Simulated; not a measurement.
# Mn4V4, r2SCAN +U: a self-consistent calculation at fixed positions

Program: an electronic-structure code (development build), plane waves with its own PAW datasets. The cell is strained, with displaced atoms. It was generated, and needn't be a real material.

## Input

Lengths are in Å, energies in eV and positions fractional. Keys for the starting density, mixing and convergence are left out.

```yaml
crystal:
  lattice:
    - [3.080296, 0.007166, -2.959309]
    - [-0.015022, 5.816732, -0.029355]
    - [3.063277, -0.022189, 2.94229]
  atoms:
    - { symbol: Mn, position: [0.989708, 0.977033, 0.00801] }
    - { symbol: Mn, position: [0.978119, 0.491245, 0.006429] }
    - { symbol: Mn, position: [0.490129, 0.005556, 0.486282] }
    - { symbol: Mn, position: [0.513008, 0.497579, 0.477675] }
    - { symbol: V, position: [0.970326, 0.266332, 0.501049] }
    - { symbol: V, position: [0.011341, 0.728633, 0.527247] }
    - { symbol: V, position: [0.486812, 0.244236, 0.983689] }
    - { symbol: V, position: [0.495321, 0.763583, 0.978418] }
kpoints:
  mp_grid: { grid: [4, 3, 4], shift: [0.5, 0.5, 0.0] }
magnetization:
  spin_polarized: false
scf:
  occupations: { method: fermi_dirac }
  lower_state_search: "off"
hamiltonian:
  pseudopotentials: { kind: paw }
  xc: r2scan
  hubbard:
    projectors: all-electron-ortho-atomic
    sites:
      - { species: Mn, l: d, u_eff: 3.94 }
      - { species: V, l: d, u_eff: 6.65 }
basis:
  ecutwfc: 500
```

## Result

- Free energy: -27239.6049 eV per cell, -3404.9506 eV per atom (its zero depends on the PAW datasets)
- Energy extrapolated to zero smearing: -27239.5444 eV per cell
- Valence electrons: 112
- k-points at the start of the run: 24
- Spin: not polarised

Electrons near each atom are the smooth valence density's integral over a sphere (radii in Å: Mn 1.40, V 1.40). The spheres may overlap, only waves up to 11 Å⁻¹ are summed, and the values aren't ionic charges.

| Atom | Electrons |
|---|---|
| Mn 1 | 14.84 |
| Mn 2 | 14.89 |
| Mn 3 | 14.81 |
| Mn 4 | 14.91 |
| V 5 | 12.41 |
| V 6 | 12.41 |
| V 7 | 12.37 |
| V 8 | 12.42 |

Eigenvalues of the Hubbard occupation matrices (for one spin):

- Mn 1 3d: 0.17 0.20 0.83 0.88 0.89
- Mn 2 3d: 0.20 0.25 0.77 0.88 0.90
- Mn 3 3d: 0.18 0.24 0.78 0.88 0.90
- Mn 4 3d: 0.19 0.24 0.79 0.89 0.89
- V 5 3d: 0.10 0.12 0.13 0.75 0.80
- V 6 3d: 0.10 0.11 0.14 0.74 0.80
- V 7 3d: 0.10 0.12 0.13 0.74 0.81
- V 8 3d: 0.10 0.12 0.13 0.74 0.81

Long-wave Fourier components of the smooth valence density, as its integral over the cell times exp(-iG·r), in electrons:

| h k l | d, Å | Re | Im |
|---|---|---|---|
| 0 1 0 | 5.816 | -1.43 | 0.45 |
| 1 0 0 | 4.268 | -0.24 | 2.78 |
| 0 0 1 | 4.244 | 0.14 | 0.29 |
| 1 1 0 | 3.447 | -1.47 | -0.93 |
| 0 1 -1 | 3.446 | 4.88 | 1.26 |
| 1 -1 0 | 3.435 | -5.11 | -4.29 |
| 0 1 1 | 3.411 | 1.30 | 2.11 |
| 1 0 1 | 3.072 | 9.09 | 0.93 |
| 1 0 -1 | 2.951 | 8.30 | -0.88 |
| 0 2 0 | 2.908 | 8.45 | 3.96 |
| 1 -1 1 | 2.722 | 3.99 | -0.70 |
| 1 1 1 | 2.711 | -2.55 | 0.32 |
| 1 1 -1 | 2.642 | -0.36 | 1.95 |
| 1 -1 -1 | 2.621 | 2.52 | 1.23 |

A later search on this cell and these settings reached a state 1.4 meV per atom lower, so the state above isn't the ground state.
